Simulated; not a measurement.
# Ga6Sr2AgTe, PBE: a self-consistent calculation at fixed positions

Program: an electronic-structure code (development build), plane waves with its own PAW datasets. The cell is a known structure type with other elements put in, at an estimated volume. It was generated, and needn't be a real material.

## Input

Lengths are in Å, energies in eV and positions fractional. Keys for the starting density, mixing and convergence are left out.

```yaml
crystal:
  lattice:
    - [0.0, 6.182619, 0.0]
    - [6.182619, 0.0, 0.0]
    - [3.09131, 3.09131, -4.819228]
  atoms:
    - { symbol: Ga, position: [0.206, 0.297, 0.0] }
    - { symbol: Ga, position: [0.297, 0.794, 0.0] }
    - { symbol: Ga, position: [0.794, 0.703, 0.0] }
    - { symbol: Ga, position: [0.703, 0.206, 0.0] }
    - { symbol: Ga, position: [0.28, 0.28, 0.44] }
    - { symbol: Ga, position: [0.72, 0.72, 0.56] }
    - { symbol: Sr, position: [0.75, 0.25, 0.5] }
    - { symbol: Sr, position: [0.25, 0.75, 0.5] }
    - { symbol: Ag, position: [0.0, 0.0, 0.0] }
    - { symbol: Te, position: [0.5, 0.5, 0.0] }
kpoints:
  mp_grid: { grid: [4, 4, 4], shift: [0.0, 0.0, 0.0] }
magnetization:
  spin_polarized: false
scf:
  occupations: { method: cold, width: 0.0261 }
  lower_state_search: "off"
hamiltonian:
  pseudopotentials: { kind: paw }
  xc: pbe
basis:
  ecutwfc: 420
```

## Result

- Free energy: -44342.1518 eV per cell, -4434.2152 eV per atom (its zero depends on the PAW datasets)
- Energy extrapolated to zero smearing: -44342.1517 eV per cell
- Valence electrons: 133
- k-points at the start of the run: 14
- Spin: not polarised

Electrons near each atom are the smooth valence density's integral over a sphere (radii in Å: Ga 1.40, Sr 1.40, Ag 1.40, Te 1.40). The spheres may overlap, only waves up to 11 Å⁻¹ are summed, and the values aren't ionic charges.

| Atom | Electrons |
|---|---|
| Ga 1 | 12.66 |
| Ga 2 | 12.66 |
| Ga 3 | 12.66 |
| Ga 4 | 12.66 |
| Ga 5 | 12.56 |
| Ga 6 | 12.56 |
| Sr 7 | 8.21 |
| Sr 8 | 8.21 |
| Ag 9 | 18.88 |
| Te 10 | 15.65 |

Long-wave Fourier components of the smooth valence density, as its integral over the cell times exp(-iG·r), in electrons:

| h k l | d, Å | Re | Im |
|---|---|---|---|
| 0 1 0 | 5.204 | -1.29 | 0.00 |
| 0 1 1 | 5.204 | -1.29 | 0.00 |
| 1 0 0 | 5.204 | -1.29 | 0.00 |
| 1 0 1 | 5.204 | -1.29 | 0.00 |
| 0 0 1 | 4.819 | 38.1 | 0.00 |
| 1 1 1 | 4.372 | 32.3 | 0.00 |
| 1 -1 0 | 4.372 | 32.3 | 0.00 |
| 1 1 0 | 3.238 | 12.6 | 0.00 |
| 1 1 2 | 3.238 | 12.6 | 0.00 |
| 1 -1 1 | 3.238 | 12.6 | 0.00 |
| 1 -1 -1 | 3.238 | 12.6 | 0.00 |
| 0 2 1 | 3.091 | 19.4 | 0.00 |
| 2 0 1 | 3.091 | 19.4 | 0.00 |
| 0 1 2 | 2.851 | 12.3 | 0.00 |

This state isn't known to be the ground state.
